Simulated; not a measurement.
# Ba2Na2F6Si2, BLYP with spin-orbit coupling: a self-consistent calculation at fixed positions

Program: an electronic-structure code (development build), plane waves with its own PAW datasets. The cell is a known structure type with other elements put in, at an estimated volume. It was generated, and needn't be a real material.

## Input

Lengths are in Å, energies in eV and positions fractional. Keys for the starting density, mixing and convergence are left out.

```yaml
crystal:
  lattice:
    - [5.15175, 2.994276, 0.0]
    - [5.15175, -2.994276, 0.0]
    - [1.024455, 0.0, -6.579584]
  atoms:
    - { symbol: Ba, position: [0.6666, 0.6666, 0.2564] }
    - { symbol: Ba, position: [0.3334, 0.3334, 0.7436] }
    - { symbol: Na, position: [0.0, 0.0, 0.0] }
    - { symbol: Na, position: [0.0, 0.0, 0.5] }
    - { symbol: F, position: [0.7977, 0.7977, 0.822] }
    - { symbol: F, position: [0.2023, 0.2023, 0.178] }
    - { symbol: F, position: [0.8153, 0.3893, 0.709] }
    - { symbol: F, position: [0.6107, 0.1847, 0.291] }
    - { symbol: F, position: [0.1847, 0.6107, 0.291] }
    - { symbol: F, position: [0.3893, 0.8153, 0.709] }
    - { symbol: Si, position: [0.668, 0.668, 0.743] }
    - { symbol: Si, position: [0.332, 0.332, 0.257] }
kpoints:
  mp_grid: { grid: [4, 4, 3], shift: [0.0, 0.0, 0.5] }
magnetization:
  noncollinear: true
  spin_orbit: true
scf:
  occupations: { method: cold, width: 0.0151 }
hamiltonian:
  pseudopotentials: { kind: paw_fr }
  xc: blyp
basis:
  ecutwfc: 420
```

## Result

- Free energy: -21065.0784 eV per cell, -1755.4232 eV per atom (its zero depends on the PAW datasets)
- Energy extrapolated to zero smearing: -21065.0785 eV per cell
- Valence electrons: 88
- k-points at the start of the run: 17
- Spin: spinor wavefunctions, with every site's spin moment under 0.01 μB

Electrons near each atom are the smooth valence density's integral over a sphere (radii in Å: Ba 1.40, Na 1.40, F 0.96, Si 1.40). The spheres may overlap, only waves up to 11 Å⁻¹ are summed, and the values aren't ionic charges.

| Atom | Electrons |
|---|---|
| Ba 1 | 7.46 |
| Ba 2 | 7.46 |
| Na 3 | 8.32 |
| Na 4 | 8.31 |
| F 5 | 6.89 |
| F 6 | 6.89 |
| F 7 | 6.91 |
| F 8 | 6.91 |
| F 9 | 6.91 |
| F 10 | 6.91 |
| Si 11 | 9.15 |
| Si 12 | 9.15 |

Long-wave Fourier components of the smooth valence density, as its integral over the cell times exp(-iG·r), in electrons:

| h k l | d, Å | Re | Im |
|---|---|---|---|
| 0 0 1 | 6.580 | -1.84 | 0.00 |
| 0 1 0 | 5.162 | 5.51 | 0.00 |
| 1 0 0 | 5.162 | 5.51 | 0.00 |
| 1 1 0 | 5.090 | 3.04 | 0.00 |
| 1 1 1 | 4.364 | 4.97 | 0.00 |
| 0 1 1 | 4.224 | -4.96 | 0.00 |
| 1 0 1 | 4.224 | -4.96 | 0.00 |
| 0 1 -1 | 3.916 | 10.6 | 0.00 |
| 1 0 -1 | 3.916 | 10.6 | 0.00 |
| 1 1 -1 | 3.756 | -15.6 | 0.00 |
| 0 0 2 | 3.290 | -22.5 | 0.00 |
| 1 -1 0 | 2.994 | 14.2 | 0.00 |
| 1 1 2 | 2.980 | 3.07 | 0.00 |
| 1 2 0 | 2.953 | 15.2 | 0.00 |

This state isn't known to be the ground state.
